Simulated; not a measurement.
# KF6RhRb2, a composed functional: a self-consistent calculation at fixed positions

Program: an electronic-structure code (development build), plane waves with its own PAW datasets. The cell is strained, with displaced atoms. It was generated, and needn't be a real material.

## Input

Lengths are in Å, energies in eV and positions fractional. Keys for the starting density, mixing and convergence are left out.

```yaml
crystal:
  lattice:
    - [-0.002517, 4.346602, 4.318184]
    - [4.325939, -0.005997, 4.321664]
    - [4.328216, 4.352359, -0.008274]
  atoms:
    - { symbol: K, position: [0.504958, 0.530519, 0.469192] }
    - { symbol: F, position: [0.777869, 0.226499, 0.198195] }
    - { symbol: F, position: [0.220939, 0.801619, 0.191754] }
    - { symbol: F, position: [0.210532, 0.769999, 0.816494] }
    - { symbol: F, position: [0.78879, 0.212363, 0.789626] }
    - { symbol: F, position: [0.198667, 0.190731, 0.825735] }
    - { symbol: F, position: [0.804105, 0.762917, 0.238719] }
    - { symbol: Rh, position: [0.008515, 0.010603, 0.009007] }
    - { symbol: Rb, position: [0.220119, 0.289714, 0.258409] }
    - { symbol: Rb, position: [0.748262, 0.758763, 0.760997] }
kpoints:
  mp_grid: { grid: [2, 2, 2], shift: [0, 0, 0] }
magnetization:
  spin_polarized: false
scf:
  occupations: { method: fermi_dirac, width: 0.0852 }
hamiltonian:
  pseudopotentials: { kind: paw }
  xc:
    exchange: hjs_pbesol
    correlation: pbesol
    exx: { coeff: 0.171, omega: 0.161 }
basis:
  ecutwfc: 420
```

## Result

The hybrid ran on the mesh above. Its free energy and density were then corrected to a 4×4×4 mesh, by adding the change that a PBEsol run showed between the two meshes.

- Free energy: -19145.1483 eV per cell, -1914.5148 eV per atom (its zero depends on the PAW datasets)
- Valence electrons: 86
- k-points at the start of the run: 8
- Spin: not polarised

Electrons near each atom are the smooth valence density's integral over a sphere (radii in Å: K 1.40, F 0.96, Rh 1.40, Rb 1.40). The spheres may overlap, only waves up to 11 Å⁻¹ are summed, and the values aren't ionic charges.

| Atom | Electrons |
|---|---|
| K 1 | 7.94 |
| F 2 | 6.87 |
| F 3 | 6.91 |
| F 4 | 6.79 |
| F 5 | 6.77 |
| F 6 | 7.07 |
| F 7 | 6.78 |
| Rh 8 | 19.19 |
| Rb 9 | 7.46 |
| Rb 10 | 7.45 |

Long-wave Fourier components of the smooth valence density, as its integral over the cell times exp(-iG·r), in electrons:

| h k l | d, Å | Re | Im |
|---|---|---|---|
| 0 0 1 | 5.012 | 19.3 | -2.84 |
| 0 1 0 | 5.008 | 14.1 | 0.93 |
| 1 0 0 | 5.003 | 17.8 | -0.33 |
| 1 1 1 | 4.999 | 17.3 | -2.36 |
| 1 0 1 | 4.353 | 21.6 | -3.93 |
| 0 1 1 | 4.328 | 22.3 | 0.76 |
| 1 1 0 | 4.324 | 22.2 | -4.16 |
| 0 1 -1 | 3.072 | 16.4 | -4.60 |
| 1 -1 0 | 3.069 | 14.7 | 0.97 |
| 1 1 2 | 3.069 | 16.4 | -6.09 |
| 2 1 1 | 3.063 | 16.1 | -1.25 |
| 1 0 -1 | 3.061 | 16.9 | -3.26 |
| 1 2 1 | 3.057 | 14.9 | -7.48 |
| 1 0 2 | 2.624 | 4.02 | -4.89 |

This state isn't known to be the ground state.
